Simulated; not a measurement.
# MgN2Be2, a composed functional: a self-consistent calculation at fixed positions

Program: an electronic-structure code (development build), plane waves with its own PAW datasets. The cell is strained, with displaced atoms. It was generated, and needn't be a real material.

## Input

Lengths are in Å, energies in eV and positions fractional. Keys for the starting density, mixing and convergence are left out.

```yaml
crystal:
  lattice:
    - [1.475436, 2.599812, 0.028767]
    - [-1.584807, 2.662957, 0.032124]
    - [-0.00578, 0.060525, 5.023613]
  atoms:
    - { symbol: Mg, position: [0.972001, 0.022853, 0.000774] }
    - { symbol: "N", position: [0.283123, 0.390132, 0.331728] }
    - { symbol: "N", position: [0.682202, 0.699231, 0.719846] }
    - { symbol: Be, position: [0.41294, 0.329312, 0.624725] }
    - { symbol: Be, position: [0.634745, 0.675661, 0.398046] }
kpoints:
  mp_grid: { grid: [7, 7, 4], shift: [0.0, 0.0, 0.5] }
magnetization:
  spin_polarized: false
scf:
  occupations: { method: fermi_dirac }
  lower_state_search: "off"
hamiltonian:
  pseudopotentials: { kind: paw }
  xc: { exchange: r2scan, correlation: pbe }
basis:
  ecutwfc: 500
```

## Result

- Free energy: -2887.8946 eV per cell, -577.5789 eV per atom (its zero depends on the PAW datasets)
- Energy extrapolated to zero smearing: -2887.8946 eV per cell
- Valence electrons: 24
- k-points at the start of the run: 98
- Spin: not polarised

Electrons near each atom are the smooth valence density's integral over a sphere (radii in Å: Mg 1.40, N 1.02, Be 1.31). The spheres may overlap, only waves up to 11 Å⁻¹ are summed, and the values aren't ionic charges.

| Atom | Electrons |
|---|---|
| Mg 1 | 9.28 |
| N 2 | 5.22 |
| N 3 | 5.18 |
| Be 4 | 4.09 |
| Be 5 | 3.91 |

Long-wave Fourier components of the smooth valence density, as the integral over the cell of the density times exp(-iG·r), in electrons:

| h k l | d, Å | Re | Im |
|---|---|---|---|
| 0 0 1 | 5.023 | 3.53 | 0.60 |
| 0 1 0 | 2.692 | 2.73 | 0.08 |
| 1 1 0 | 2.629 | 2.73 | 0.93 |
| 1 0 0 | 2.597 | 4.01 | 1.01 |
| 0 0 2 | 2.511 | 2.28 | 1.43 |
| 0 1 1 | 2.386 | 3.85 | 0.45 |
| 0 1 -1 | 2.360 | 11.6 | -1.53 |
| 1 1 1 | 2.352 | 11.1 | -1.53 |
| 1 0 1 | 2.317 | 2.44 | 1.21 |
| 1 1 -1 | 2.307 | 3.72 | 0.22 |
| 1 0 -1 | 2.297 | 11.4 | 2.58 |
| 0 1 2 | 1.849 | 8.14 | -2.83 |
| 1 1 2 | 1.838 | 5.31 | 0.20 |
| 0 1 -2 | 1.824 | 4.97 | -0.71 |

This state isn't known to be the ground state.
